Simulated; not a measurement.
# Bi2Cl4Cu2S2Br, LDA: a self-consistent calculation at fixed positions

Program: an electronic-structure code (development build), plane waves with its own PAW datasets. The cell is a crystal's, with a point defect. It was generated, and needn't be a real material.

## Input

Lengths are in Å, energies in eV and positions fractional. Keys for the starting density, mixing and convergence are left out.

```yaml
crystal:
  lattice:
    - [4.064511, 0.011037, 0.071829]
    - [2.014478, -6.685726, 0.047997]
    - [-0.155585, 0.016248, -8.847396]
  atoms:
    - { symbol: Bi, position: [0.267225, 0.387567, 0.748238] }
    - { symbol: Bi, position: [0.716215, 0.582572, 0.244889] }
    - { symbol: Cl, position: [0.325023, 0.281195, 0.457115] }
    - { symbol: Cl, position: [0.613761, 0.733577, 0.924735] }
    - { symbol: Cl, position: [0.615137, 0.730058, 0.564491] }
    - { symbol: Cl, position: [0.371532, 0.283039, 0.055276] }
    - { symbol: Cu, position: [0.968597, 0.003172, 0.477909] }
    - { symbol: Cu, position: [0.915585, 0.022881, 0.994223] }
    - { symbol: S, position: [0.951432, 0.115815, 0.777669] }
    - { symbol: S, position: [0.040029, 0.874332, 0.246269] }
    - { symbol: Br, position: [0.089073, 0.19935, 0.254389] }
kpoints:
  mp_grid: { grid: [5, 3, 2], shift: [0.5, 0.0, 0.0] }
magnetization:
  spin_polarized: false
scf:
  occupations: { method: fermi_dirac }
  lower_state_search: "off"
hamiltonian:
  pseudopotentials: { kind: paw }
  xc: lda
total_charge: -2
basis:
  ecutwfc: 420
```

## Result

- Free energy: -45874.5409 eV per cell, -4170.4128 eV per atom (its zero depends on the PAW datasets)
- Energy extrapolated to zero smearing: -45874.4698 eV per cell
- Valence electrons: 117
- k-points at the start of the run: 16
- Spin: not polarised

Electrons near each atom are the smooth valence density's integral over a sphere (radii in Å: Bi 1.40, Cl 1.28, Cu 1.40, S 1.32, Br 1.40). The spheres may overlap, only waves up to 11 Å⁻¹ are summed, and the values aren't ionic charges.

| Atom | Electrons |
|---|---|
| Bi 1 | 12.81 |
| Bi 2 | 12.84 |
| Cl 3 | 6.44 |
| Cl 4 | 6.18 |
| Cl 5 | 6.17 |
| Cl 6 | 6.39 |
| Cu 7 | 18.46 |
| Cu 8 | 18.75 |
| S 9 | 5.49 |
| S 10 | 5.51 |
| Br 11 | 6.78 |

Long-wave Fourier components of the smooth valence density, as its integral over the cell times exp(-iG·r), in electrons:

| h k l | d, Å | Re | Im |
|---|---|---|---|
| 0 0 1 | 8.843 | 1.05 | -6.61 |
| 0 1 0 | 6.691 | 20.0 | -9.85 |
| 0 1 -1 | 5.346 | -6.37 | -0.45 |
| 0 1 1 | 5.326 | 7.28 | -4.00 |
| 0 0 2 | 4.422 | 13.3 | 6.11 |
| 1 0 0 | 3.893 | 24.6 | 7.87 |
| 1 1 0 | 3.881 | 16.2 | 3.06 |
| 0 1 -2 | 3.695 | 37.4 | -6.38 |
| 0 1 2 | 3.683 | 38.5 | 7.99 |
| 1 0 -1 | 3.607 | -12.3 | 11.4 |
| 1 1 -1 | 3.601 | 12.7 | 7.05 |
| 1 0 1 | 3.521 | 8.01 | 0.94 |
| 1 1 1 | 3.510 | -10.9 | 0.12 |
| 0 2 0 | 3.346 | 18.0 | -4.55 |

This state isn't known to be the ground state.
